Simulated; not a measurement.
# ReTi, PBE: a self-consistent calculation at fixed positions

Program: an electronic-structure code (development build), plane waves with its own PAW datasets. The cell is strained, with displaced atoms. It was generated, and needn't be a real material.

## Input

Lengths are in Å, energies in eV and positions fractional. Keys for the starting density, mixing and convergence are left out.

```yaml
crystal:
  lattice:
    - [3.216766, 0.108534, 0.027534]
    - [0.108534, 3.208836, 0.057241]
    - [0.027534, 0.057241, 3.142426]
  atoms:
    - { symbol: Re, position: [0.00159, 0.038352, 0.88172] }
    - { symbol: Ti, position: [0.511809, 0.543846, 0.376689] }
kpoints:
  mp_grid: { grid: [6, 6, 6], shift: [0.0, 0.0, 0.0] }
magnetization:
  spin_polarized: false
scf:
  occupations: { method: fermi_dirac }
  lower_state_search: "off"
hamiltonian:
  pseudopotentials: { kind: paw }
  xc: pbe
basis:
  ecutwfc: 420
```

## Result

- Free energy: -13368.4274 eV per cell, -6684.2137 eV per atom (its zero depends on the PAW datasets)
- Energy extrapolated to zero smearing: -13368.4011 eV per cell
- Valence electrons: 27
- k-points at the start of the run: 112
- Spin: not polarised

Electrons near each atom are the smooth valence density's integral over a sphere (radii in Å: Re 1.40, Ti 1.40). The spheres may overlap, only waves up to 11 Å⁻¹ are summed, and the values aren't ionic charges.

| Atom | Electrons |
|---|---|
| Re 1 | 13.62 |
| Ti 2 | 11.16 |

Long-wave Fourier components of the smooth valence density, as its integral over the cell times exp(-iG·r), in electrons:

| h k l | d, Å | Re | Im |
|---|---|---|---|
| 1 0 0 | 3.211 | 1.14 | 0.49 |
| 0 1 0 | 3.202 | 1.15 | -0.01 |
| 0 0 1 | 3.141 | 0.94 | 0.54 |
| 1 1 0 | 2.347 | 11.2 | -3.47 |
| 0 1 1 | 2.283 | 9.91 | 5.42 |
| 1 0 1 | 2.263 | 8.41 | 7.33 |
| 1 0 -1 | 2.228 | 7.58 | -7.81 |
| 0 1 -1 | 2.204 | 5.63 | -9.11 |
| 1 -1 0 | 2.195 | 10.4 | 2.28 |
| 1 1 1 | 1.915 | -0.47 | 0.09 |
| 1 1 -1 | 1.848 | 0.23 | 0.66 |
| 1 -1 -1 | 1.811 | -0.31 | 0.46 |
| 1 -1 1 | 1.788 | -0.29 | -0.44 |
| 2 0 0 | 1.605 | 6.10 | -0.56 |

This state isn't known to be the ground state.
